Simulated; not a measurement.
# Ho2Au2Ge2, a composed functional: a self-consistent calculation at fixed positions

Program: an electronic-structure code (development build), plane waves with its own PAW datasets. The cell matches entry 1510163 of the Crystallography Open Database, at 0.998 times its volume per atom.

## Input

Lengths are in Å, energies in eV and positions fractional. Keys for the starting density, mixing and convergence are left out.

```yaml
crystal:
  lattice:
    - [4.397579, 0.0, 0.0]
    - [-2.19879, 3.808418, 0.0]
    - [0.0, 0.0, 7.226978]
  atoms:
    - { symbol: Ho, position: [0.0, 0.0, 0.9628] }
    - { symbol: Ho, position: [0.0, 0.0, 0.4628] }
    - { symbol: Au, position: [0.3333, 0.6667, 0.25] }
    - { symbol: Au, position: [0.6666, 0.3333, 0.75] }
    - { symbol: Ge, position: [0.3333, 0.6667, 0.6705] }
    - { symbol: Ge, position: [0.6666, 0.3333, 0.1705] }
kpoints:
  mp_grid: { grid: [5, 5, 3], shift: [0.0, 0.0, 0.0] }
magnetization:
  spin_polarized: false
scf:
  occupations: { method: fermi_dirac }
  lower_state_search: "off"
hamiltonian:
  pseudopotentials: { kind: paw }
  xc: { exchange: rpbe, correlation: pbe }
basis:
  ecutwfc: 420
```

## Result

- Free energy: -57589.4942 eV per cell, -9598.2490 eV per atom (its zero depends on the PAW datasets)
- Energy extrapolated to zero smearing: -57588.8115 eV per cell
- Valence electrons: 108
- k-points at the start of the run: 24
- Spin: not polarised

Electrons near each atom are the smooth valence density's integral over a sphere (radii in Å: Ho 1.40, Au 1.40, Ge 1.40). The spheres may overlap, only waves up to 11 Å⁻¹ are summed, and the values aren't ionic charges.

| Atom | Electrons |
|---|---|
| Ho 1 | 19.01 |
| Ho 2 | 19.01 |
| Au 3 | 18.07 |
| Au 4 | 18.07 |
| Ge 5 | 13.12 |
| Ge 6 | 13.12 |

Long-wave Fourier components of the smooth valence density, as its integral over the cell times exp(-iG·r), in electrons:

| h k l | d, Å | Re | Im |
|---|---|---|---|
| 0 1 0 | 3.808 | 6.35 | 0.00 |
| 1 -1 0 | 3.808 | 6.34 | -0.01 |
| 1 0 0 | 3.808 | 6.34 | -0.01 |
| 0 0 2 | 3.614 | -11.3 | -4.23 |
| 0 1 1 | 3.369 | 6.61 | -8.59 |
| 0 1 -1 | 3.369 | -6.61 | -8.59 |
| 1 -1 1 | 3.369 | 6.61 | -8.58 |
| 1 -1 -1 | 3.369 | -6.61 | -8.59 |
| 1 0 1 | 3.369 | -6.61 | 8.58 |
| 1 0 -1 | 3.369 | 6.61 | 8.59 |
| 0 1 2 | 2.621 | 36.9 | 18.6 |
| 0 1 -2 | 2.621 | 36.9 | -18.6 |
| 1 -1 2 | 2.621 | 36.9 | 18.6 |
| 1 -1 -2 | 2.621 | 36.9 | -18.6 |

This state isn't known to be the ground state.
